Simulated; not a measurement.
# Y2Be2O6, r2SCAN: a self-consistent calculation at fixed positions

Program: an electronic-structure code (development build), plane waves with its own PAW datasets. The cell is a known structure type with other elements put in, at an estimated volume, with no exact symmetry. It was generated, and needn't be a real material.

## Input

Lengths are in Å, energies in eV and positions fractional. Keys for the starting density, mixing and convergence are left out.

```yaml
crystal:
  lattice:
    - [1.7250475, 2.92711245, 0.01701908]
    - [-3.42704319, -0.01331402, 3.96e-06]
    - [-1.288e-05, 0.06147181, 10.63470322]
  atoms:
    - { symbol: "Y", position: [0.967764, 0.015326, 0.016935] }
    - { symbol: "Y", position: [0.954705, 0.000484, 0.507706] }
    - { symbol: Be, position: [0.64512, 0.337175, 0.236955] }
    - { symbol: Be, position: [0.383996, 0.677934, 0.730402] }
    - { symbol: O, position: [0.989656, 0.998187, 0.266548] }
    - { symbol: O, position: [0.970772, 0.998802, 0.756159] }
    - { symbol: O, position: [0.687314, 0.374817, 0.068443] }
    - { symbol: O, position: [0.265528, 0.624835, 0.565027] }
    - { symbol: O, position: [0.675646, 0.355264, 0.427846] }
    - { symbol: O, position: [0.37957, 0.667892, 0.906735] }
kpoints:
  mp_grid: { grid: [6, 6, 2], shift: [0.0, 0.0, 0.5] }
magnetization:
  spin_polarized: false
scf:
  occupations: { method: fermi_dirac }
  lower_state_search: "off"
hamiltonian:
  pseudopotentials: { kind: paw }
  xc: r2scan
basis:
  ecutwfc: 500
```

## Result

- Free energy: -11323.6663 eV per cell, -1132.3666 eV per atom (its zero depends on the PAW datasets)
- Energy extrapolated to zero smearing: -11323.5301 eV per cell
- Valence electrons: 62
- k-points at the start of the run: 36
- Spin: not polarised

Electrons near each atom are the smooth valence density's integral over a sphere (radii in Å: Y 1.40, Be 1.31, O 0.95). The spheres may overlap, only waves up to 11 Å⁻¹ are summed, and the values aren't ionic charges.

| Atom | Electrons |
|---|---|
| Y 1 | 9.65 |
| Y 2 | 9.77 |
| Be 3 | 2.11 |
| Be 4 | 2.48 |
| O 5 | 5.60 |
| O 6 | 5.57 |
| O 7 | 5.96 |
| O 8 | 5.91 |
| O 9 | 5.76 |
| O 10 | 5.68 |

Long-wave Fourier components of the smooth valence density, as its integral over the cell times exp(-iG·r), in electrons:

| h k l | d, Å | Re | Im |
|---|---|---|---|
| 0 0 1 | 10.634 | -0.95 | -0.01 |
| 0 0 2 | 5.317 | 16.1 | -0.15 |
| 0 0 3 | 3.545 | -1.52 | -1.33 |
| 1 -1 0 | 2.966 | 11.1 | 3.66 |
| 0 1 0 | 2.946 | 7.56 | -0.09 |
| 1 0 0 | 2.920 | 10.9 | 4.28 |
| 1 -1 1 | 2.861 | -6.83 | -0.34 |
| 1 -1 -1 | 2.853 | 9.84 | 0.68 |
| 0 1 1 | 2.843 | -6.55 | -0.25 |
| 0 1 -1 | 2.834 | 7.14 | 0.22 |
| 1 0 1 | 2.824 | 4.60 | 0.58 |
| 1 0 -1 | 2.808 | -9.01 | 2.14 |
| 0 0 4 | 2.659 | 12.4 | -6.25 |
| 1 -1 2 | 2.597 | -4.52 | 1.19 |

This state isn't known to be the ground state.
